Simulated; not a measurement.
# Mo4Br2Sn2, PBE: a self-consistent calculation at fixed positions

Program: an electronic-structure code (development build), plane waves with its own PAW datasets. The cell is disordered. It was generated, and needn't be a real material.

## Input

Lengths are in Å, energies in eV and positions fractional. Keys for the starting density, mixing and convergence are left out.

```yaml
crystal:
  lattice:
    - [6.51818, 0.226863, 1.389516]
    - [0.371325, 5.862544, 0.738183]
    - [-1.207022, -0.885691, 5.886728]
  atoms:
    - { symbol: Mo, position: [0.858183, 0.930466, 0.4378] }
    - { symbol: Mo, position: [0.579828, 0.316525, 0.75113] }
    - { symbol: Mo, position: [0.746746, 0.790985, 0.931551] }
    - { symbol: Mo, position: [0.084602, 0.390573, 0.699062] }
    - { symbol: Br, position: [0.328262, 0.021633, 0.40443] }
    - { symbol: Br, position: [0.300229, 0.983771, 0.938283] }
    - { symbol: Sn, position: [0.45369, 0.546684, 0.237013] }
    - { symbol: Sn, position: [0.950361, 0.374045, 0.199047] }
kpoints:
  mp_grid: { grid: [3, 3, 3], shift: [0.5, 0.5, 0.0] }
magnetization:
  spin_polarized: false
scf:
  occupations: { method: fermi_dirac }
  lower_state_search: "off"
hamiltonian:
  pseudopotentials: { kind: paw }
  xc: pbe
basis:
  ecutwfc: 420
```

## Result

- Free energy: -37424.7368 eV per cell, -4678.0921 eV per atom (its zero depends on the PAW datasets)
- Energy extrapolated to zero smearing: -37424.4822 eV per cell
- Valence electrons: 98
- k-points at the start of the run: 14
- Spin: not polarised

Electrons near each atom are the smooth valence density's integral over a sphere (radii in Å: Mo 1.40, Br 1.40, Sn 1.40). The spheres may overlap, only waves up to 11 Å⁻¹ are summed, and the values aren't ionic charges.

| Atom | Electrons |
|---|---|
| Mo 1 | 12.01 |
| Mo 2 | 12.02 |
| Mo 3 | 12.05 |
| Mo 4 | 12.04 |
| Br 5 | 6.00 |
| Br 6 | 5.99 |
| Sn 7 | 11.99 |
| Sn 8 | 12.04 |

Long-wave Fourier components of the smooth valence density, as its integral over the cell times exp(-iG·r), in electrons:

| h k l | d, Å | Re | Im |
|---|---|---|---|
| 1 0 0 | 6.619 | 2.64 | 11.0 |
| 0 0 1 | 6.070 | 1.48 | -0.63 |
| 0 1 0 | 5.873 | -8.84 | -6.99 |
| 1 1 0 | 4.684 | -7.76 | -0.74 |
| 1 0 1 | 4.490 | -8.14 | 1.78 |
| 1 0 -1 | 4.458 | -4.41 | 5.65 |
| 0 1 -1 | 4.300 | -14.7 | 3.84 |
| 1 -1 0 | 4.151 | 10.3 | 8.67 |
| 0 1 1 | 4.146 | 1.85 | 7.60 |
| 1 1 -1 | 3.752 | 3.33 | 0.79 |
| 1 1 1 | 3.666 | -16.7 | -19.4 |
| 1 -1 1 | 3.476 | 8.87 | -5.52 |
| 1 -1 -1 | 3.379 | -10.3 | 0.25 |
| 2 0 0 | 3.310 | 8.20 | 8.37 |

This state isn't known to be the ground state.
